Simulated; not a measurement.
# Sb2TeSe2, r2SCAN with spin-orbit coupling: a self-consistent calculation at fixed positions

Program: an electronic-structure code (development build), plane waves with its own PAW datasets. The cell is strained, with displaced atoms. It was generated, and needn't be a real material.

## Input

Lengths are in Å, energies in eV and positions fractional. Keys for the starting density, mixing and convergence are left out.

```yaml
crystal:
  lattice:
    - [1.993146, 3.551383, 0.048599]
    - [-2.024725, 3.569615, 0.090679]
    - [-0.090086, -2.181403, 9.514534]
  atoms:
    - { symbol: Sb, position: [0.404788, 0.370498, 0.176091] }
    - { symbol: Sb, position: [0.595078, 0.58322, 0.797303] }
    - { symbol: Te, position: [0.168213, 0.21308, 0.625049] }
    - { symbol: Se, position: [0.744207, 0.817056, 0.358764] }
    - { symbol: Se, position: [0.943637, 0.08013, 0.992333] }
kpoints:
  mp_grid: { grid: [5, 5, 2], shift: [0.0, 0.0, 0.0] }
magnetization:
  noncollinear: true
  spin_orbit: true
scf:
  occupations: { method: fermi_dirac }
hamiltonian:
  pseudopotentials: { kind: paw_fr }
  xc: r2scan
basis:
  ecutwfc: 500
```

## Result

- Free energy: -30910.2392 eV per cell, -6182.0478 eV per atom (its zero depends on the PAW datasets)
- Energy extrapolated to zero smearing: -30910.2337 eV per cell
- Valence electrons: 78
- k-points at the start of the run: 26
- Spin: spinor wavefunctions, with every site's spin moment under 0.01 μB

Electrons near each atom are the smooth valence density's integral over a sphere (radii in Å: Sb 1.40, Te 1.40, Se 1.40). The spheres may overlap, only waves up to 11 Å⁻¹ are summed, and the values aren't ionic charges.

| Atom | Electrons |
|---|---|
| Sb 1 | 12.87 |
| Sb 2 | 13.07 |
| Te 3 | 14.11 |
| Se 4 | 14.88 |
| Se 5 | 15.06 |

Long-wave Fourier components of the smooth valence density, as the integral over the cell of the density times exp(-iG·r), in electrons:

| h k l | d, Å | Re | Im |
|---|---|---|---|
| 0 0 1 | 9.554 | 5.37 | 0.33 |
| 0 0 2 | 4.777 | -5.98 | -0.78 |
| 1 1 -1 | 3.514 | 0.31 | -4.10 |
| 0 1 0 | 3.501 | 2.36 | -7.32 |
| 1 1 0 | 3.486 | -1.17 | -3.66 |
| 1 0 0 | 3.461 | -0.36 | 6.71 |
| 1 0 -1 | 3.386 | -3.45 | -1.68 |
| 0 1 -1 | 3.381 | -4.70 | -3.35 |
| 0 1 1 | 3.201 | 4.86 | -10.3 |
| 0 0 3 | 3.185 | 12.0 | -0.83 |
| 1 1 -2 | 3.138 | 7.73 | -0.19 |
| 1 0 1 | 3.136 | 6.77 | 5.72 |
| 1 1 1 | 3.078 | 47.8 | 7.89 |
| 1 0 -2 | 2.977 | 46.3 | 2.75 |

This state isn't known to be the ground state.
